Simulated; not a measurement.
# Ag2O4, PBE: a self-consistent calculation at fixed positions

Program: an electronic-structure code (development build), plane waves with its own PAW datasets. The cell is a known structure type with other elements put in, at an estimated volume. It was generated, and needn't be a real material.

## Input

Lengths are in Å, energies in eV and positions fractional. Keys for the starting density, mixing and convergence are left out.

```yaml
crystal:
  lattice:
    - [4.791762, 0.0, 0.0]
    - [0.0, 4.791762, 0.0]
    - [0.0, 0.0, 3.359584]
  atoms:
    - { symbol: Ag, position: [0.0, 0.0, 0.0] }
    - { symbol: Ag, position: [0.5, 0.5, 0.5] }
    - { symbol: O, position: [0.3077, 0.3077, 0.0] }
    - { symbol: O, position: [0.1923, 0.8077, 0.5] }
    - { symbol: O, position: [0.6923, 0.6923, 0.0] }
    - { symbol: O, position: [0.8077, 0.1923, 0.5] }
kpoints:
  mp_grid: { grid: [4, 4, 5], shift: [0.5, 0.5, 0.5] }
magnetization:
  spin_polarized: false
scf:
  occupations: { method: fermi_dirac, width: 0.0511 }
  lower_state_search: "off"
hamiltonian:
  pseudopotentials: { kind: paw }
  xc: pbe
basis:
  ecutwfc: 420
```

## Result

- Free energy: -17438.9272 eV per cell, -2906.4879 eV per atom (its zero depends on the PAW datasets)
- Energy extrapolated to zero smearing: -17438.8973 eV per cell
- Valence electrons: 62
- k-points at the start of the run: 9
- Spin: not polarised

Electrons near each atom are the smooth valence density's integral over a sphere (radii in Å: Ag 1.40, O 0.95). The spheres may overlap, only waves up to 11 Å⁻¹ are summed, and the values aren't ionic charges.

| Atom | Electrons |
|---|---|
| Ag 1 | 18.20 |
| Ag 2 | 18.20 |
| O 3 | 5.47 |
| O 4 | 5.47 |
| O 5 | 5.47 |
| O 6 | 5.47 |

Long-wave Fourier components of the smooth valence density, as its integral over the cell times exp(-iG·r), in electrons:

| h k l | d, Å | Re | Im |
|---|---|---|---|
| 1 1 0 | 3.388 | 29.0 | 0.00 |
| 1 -1 0 | 3.388 | 29.0 | 0.00 |
| 0 1 1 | 2.751 | 17.4 | 0.00 |
| 0 1 -1 | 2.751 | 17.4 | 0.00 |
| 1 0 1 | 2.751 | 17.4 | 0.00 |
| 1 0 -1 | 2.751 | 17.4 | 0.00 |
| 0 2 0 | 2.396 | 9.80 | 0.00 |
| 2 0 0 | 2.396 | 9.80 | 0.00 |
| 1 1 1 | 2.386 | -12.7 | 0.00 |
| 1 1 -1 | 2.386 | -12.7 | 0.00 |
| 1 -1 1 | 2.386 | 12.7 | 0.00 |
| 1 -1 -1 | 2.386 | 12.7 | 0.00 |
| 1 2 0 | 2.143 | 8.04 | 0.00 |
| 1 -2 0 | 2.143 | -8.04 | 0.00 |

This state isn't known to be the ground state.
